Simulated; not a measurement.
# Yb2NiO5, PBE: a self-consistent calculation at fixed positions

Program: an electronic-structure code (development build), plane waves with its own PAW datasets. The cell is a crystal's, with a point defect. It was generated, and needn't be a real material.

## Input

Lengths are in Å, energies in eV and positions fractional. Keys for the starting density, mixing and convergence are left out.

```yaml
crystal:
  lattice:
    - [0.0192, 5.738929, 0.036684]
    - [3.717243, 0.0126, 0.025288]
    - [1.830946, 2.840281, -5.630693]
  atoms:
    - { symbol: Yb, position: [0.221451, 0.705351, 0.596675] }
    - { symbol: Yb, position: [0.814836, 0.294848, 0.419096] }
    - { symbol: Ni, position: [0.994683, 0.99073, 0.010136] }
    - { symbol: O, position: [0.377048, 0.105063, 0.71466] }
    - { symbol: O, position: [0.906501, 0.154033, 0.6942] }
    - { symbol: O, position: [0.636647, 0.837046, 0.321386] }
    - { symbol: O, position: [0.079835, 0.793636, 0.322461] }
    - { symbol: O, position: [0.023092, 0.549221, 0.990101] }
kpoints:
  mp_grid: { grid: [4, 5, 3], shift: [0.5, 0.0, 0.5] }
magnetization:
  spin_polarized: false
scf:
  occupations: { method: fermi_dirac }
  lower_state_search: "off"
hamiltonian:
  pseudopotentials: { kind: paw }
  xc: pbe
basis:
  ecutwfc: 420
```

## Result

- Free energy: -36268.4647 eV per cell, -4533.5581 eV per atom (its zero depends on the PAW datasets)
- Energy extrapolated to zero smearing: -36268.1845 eV per cell
- Valence electrons: 96
- k-points at the start of the run: 30
- Spin: not polarised

Electrons near each atom are the smooth valence density's integral over a sphere (radii in Å: Yb 1.40, Ni 1.38, O 0.95). The spheres may overlap, only waves up to 11 Å⁻¹ are summed, and the values aren't ionic charges.

| Atom | Electrons |
|---|---|
| Yb 1 | 22.14 |
| Yb 2 | 22.26 |
| Ni 3 | 18.10 |
| O 4 | 5.56 |
| O 5 | 5.59 |
| O 6 | 5.59 |
| O 7 | 5.59 |
| O 8 | 5.73 |

Long-wave Fourier components of the smooth valence density, as its integral over the cell times exp(-iG·r), in electrons:

| h k l | d, Å | Re | Im |
|---|---|---|---|
| 0 0 1 | 5.661 | -21.7 | 1.74 |
| 1 0 0 | 5.145 | 34.9 | -0.86 |
| 1 0 1 | 5.093 | 32.7 | -4.16 |
| 0 1 0 | 3.546 | 10.4 | 4.25 |
| 0 1 1 | 3.518 | 11.2 | 2.66 |
| 1 0 -1 | 3.172 | -10.3 | 1.82 |
| 1 0 2 | 3.135 | -7.22 | 3.72 |
| 1 1 1 | 3.129 | -19.2 | 7.93 |
| 1 -1 0 | 3.110 | -24.3 | 2.64 |
| 2 0 1 | 2.869 | 31.3 | -8.35 |
| 0 0 2 | 2.830 | 18.5 | -0.34 |
| 1 1 0 | 2.760 | 33.4 | 0.34 |
| 1 -1 1 | 2.731 | 34.6 | -7.62 |
| 1 -1 -1 | 2.721 | 34.4 | -1.26 |

This state isn't known to be the ground state.
